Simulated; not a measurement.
# Bi2Rh2I2, a composed functional: a self-consistent calculation at fixed positions

Program: an electronic-structure code (development build), plane waves with its own PAW datasets. The cell is a known structure type with other elements put in, then strained and with its atoms displaced. It was generated, and needn't be a real material.

## Input

Lengths are in Å, energies in eV and positions fractional. Keys for the starting density, mixing and convergence are left out.

```yaml
crystal:
  lattice:
    - [4.054723, -0.016714, 0.025089]
    - [-0.016714, 4.093243, -0.001942]
    - [0.057508, -0.00445, 9.306685]
  atoms:
    - { symbol: Bi, position: [0.24222, 0.255548, 0.131784] }
    - { symbol: Bi, position: [0.756423, 0.747667, 0.872535] }
    - { symbol: Rh, position: [0.259887, 0.744578, 0.000522] }
    - { symbol: Rh, position: [0.748978, 0.253207, 0.000696] }
    - { symbol: I, position: [0.245124, 0.260196, 0.66768] }
    - { symbol: I, position: [0.746827, 0.750054, 0.335002] }
kpoints:
  mp_grid: { grid: [5, 5, 2], shift: [0.0, 0.0, 0.5] }
magnetization:
  spin_polarized: false
scf:
  occupations: { method: fermi_dirac }
  lower_state_search: "off"
hamiltonian:
  pseudopotentials: { kind: paw }
  xc: { exchange: b88, correlation: pbe }
basis:
  ecutwfc: 420
```

## Result

- Free energy: -52786.0875 eV per cell, -8797.6813 eV per atom (its zero depends on the PAW datasets)
- Energy extrapolated to zero smearing: -52786.0233 eV per cell
- Valence electrons: 98
- k-points at the start of the run: 25
- Spin: not polarised

Electrons near each atom are the smooth valence density's integral over a sphere (radii in Å: Bi 1.40, Rh 1.40, I 1.40). The spheres may overlap, only waves up to 11 Å⁻¹ are summed, and the values aren't ionic charges.

| Atom | Electrons |
|---|---|
| Bi 1 | 13.50 |
| Bi 2 | 13.54 |
| Rh 3 | 17.15 |
| Rh 4 | 17.14 |
| I 5 | 15.04 |
| I 6 | 15.04 |

Long-wave Fourier components of the smooth valence density, as its integral over the cell times exp(-iG·r), in electrons:

| h k l | d, Å | Re | Im |
|---|---|---|---|
| 0 0 1 | 9.306 | 35.1 | -0.25 |
| 0 0 2 | 4.653 | 13.2 | 0.05 |
| 0 1 0 | 4.093 | -2.03 | 0.02 |
| 1 0 0 | 4.054 | 0.15 | 0.03 |
| 0 1 -1 | 3.748 | -7.29 | 0.52 |
| 0 1 1 | 3.745 | 6.01 | -0.52 |
| 1 0 1 | 3.734 | 6.36 | 0.50 |
| 1 0 -1 | 3.700 | -7.02 | -0.42 |
| 0 0 3 | 3.102 | 30.5 | -0.27 |
| 1 0 2 | 3.076 | -34.8 | 0.24 |
| 0 1 -2 | 3.075 | 33.8 | -0.01 |
| 0 1 2 | 3.072 | -34.2 | 1.46 |
| 1 0 -2 | 3.038 | 32.7 | 1.26 |
| 1 -1 0 | 2.892 | 13.7 | 2.07 |

This state isn't known to be the ground state.
